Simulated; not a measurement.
# Y4As2Si4C2, r2SCAN: a self-consistent calculation at fixed positions

Program: an electronic-structure code (development build), plane waves with its own PAW datasets. The cell is a slab in vacuum. It was generated, and needn't be a real material.

## Input

Lengths are in Å, energies in eV and positions fractional. Keys for the starting density, mixing and convergence are left out.

```yaml
crystal:
  lattice:
    - [7.162176, 0.0, 0.0]
    - [0.009858, -7.089213, 0.0]
    - [0.0, 0.0, 16.339212]
  atoms:
    - { symbol: "Y", position: [0.668988, 0.185462, 0.20155] }
    - { symbol: "Y", position: [0.171221, 0.345382, 0.207642] }
    - { symbol: "Y", position: [0.318, 0.829216, 0.206488] }
    - { symbol: "Y", position: [0.811307, 0.678829, 0.193818] }
    - { symbol: As, position: [0.987619, 0.001643, 0.057223] }
    - { symbol: As, position: [0.474106, 0.534325, 0.06651] }
    - { symbol: Si, position: [0.138592, 0.651415, 0.054667] }
    - { symbol: Si, position: [0.606648, 0.866646, 0.064628] }
    - { symbol: Si, position: [0.866907, 0.341771, 0.06603] }
    - { symbol: Si, position: [0.379943, 0.105782, 0.061469] }
    - { symbol: C, position: [0.999795, 0.01357, 0.200393] }
    - { symbol: C, position: [0.479976, 0.520137, 0.200997] }
kpoints:
  mp_grid: { grid: [3, 3, 1], shift: [0.5, 0.5, 0.0] }
magnetization:
  spin_polarized: false
scf:
  occupations: { method: fermi_dirac }
  lower_state_search: "off"
hamiltonian:
  pseudopotentials: { kind: paw }
  xc: r2scan
basis:
  ecutwfc: 500
```

## Result

- Free energy: -28221.0436 eV per cell, -2351.7536 eV per atom (its zero depends on the PAW datasets)
- Energy extrapolated to zero smearing: -28220.9093 eV per cell
- Valence electrons: 98
- k-points at the start of the run: 5
- Spin: not polarised

Electrons near each atom are the smooth valence density's integral over a sphere (radii in Å: Y 1.40, As 1.40, Si 1.40, C 1.06). The spheres may overlap, only waves up to 11 Å⁻¹ are summed, and the values aren't ionic charges.

| Atom | Electrons |
|---|---|
| Y 1 | 8.79 |
| Y 2 | 8.76 |
| Y 3 | 8.83 |
| Y 4 | 8.78 |
| As 5 | 13.84 |
| As 6 | 13.96 |
| Si 7 | 2.99 |
| Si 8 | 3.23 |
| Si 9 | 3.00 |
| Si 10 | 3.05 |
| C 11 | 3.41 |
| C 12 | 3.54 |

Long-wave Fourier components of the smooth valence density, as its integral over the cell times exp(-iG·r), in electrons:

| h k l | d, Å | Re | Im |
|---|---|---|---|
| 0 0 1 | 16.339 | 56.6 | -65.0 |
| 0 0 2 | 8.170 | -8.38 | -55.5 |
| 1 0 0 | 7.162 | -0.95 | -1.78 |
| 0 1 0 | 7.089 | 0.22 | 3.63 |
| 1 0 1 | 6.560 | -1.19 | 0.89 |
| 1 0 -1 | 6.560 | 0.90 | -2.00 |
| 0 1 1 | 6.503 | 2.52 | 4.54 |
| 0 1 -1 | 6.503 | -0.42 | 2.21 |
| 0 0 3 | 5.446 | -17.7 | -8.77 |
| 1 0 2 | 5.386 | 1.74 | 1.79 |
| 1 0 -2 | 5.386 | 0.89 | -1.29 |
| 0 1 2 | 5.354 | 5.36 | 3.04 |
| 0 1 -2 | 5.354 | -0.35 | 1.33 |
| 1 1 0 | 5.042 | 22.3 | -0.47 |

This state isn't known to be the ground state.
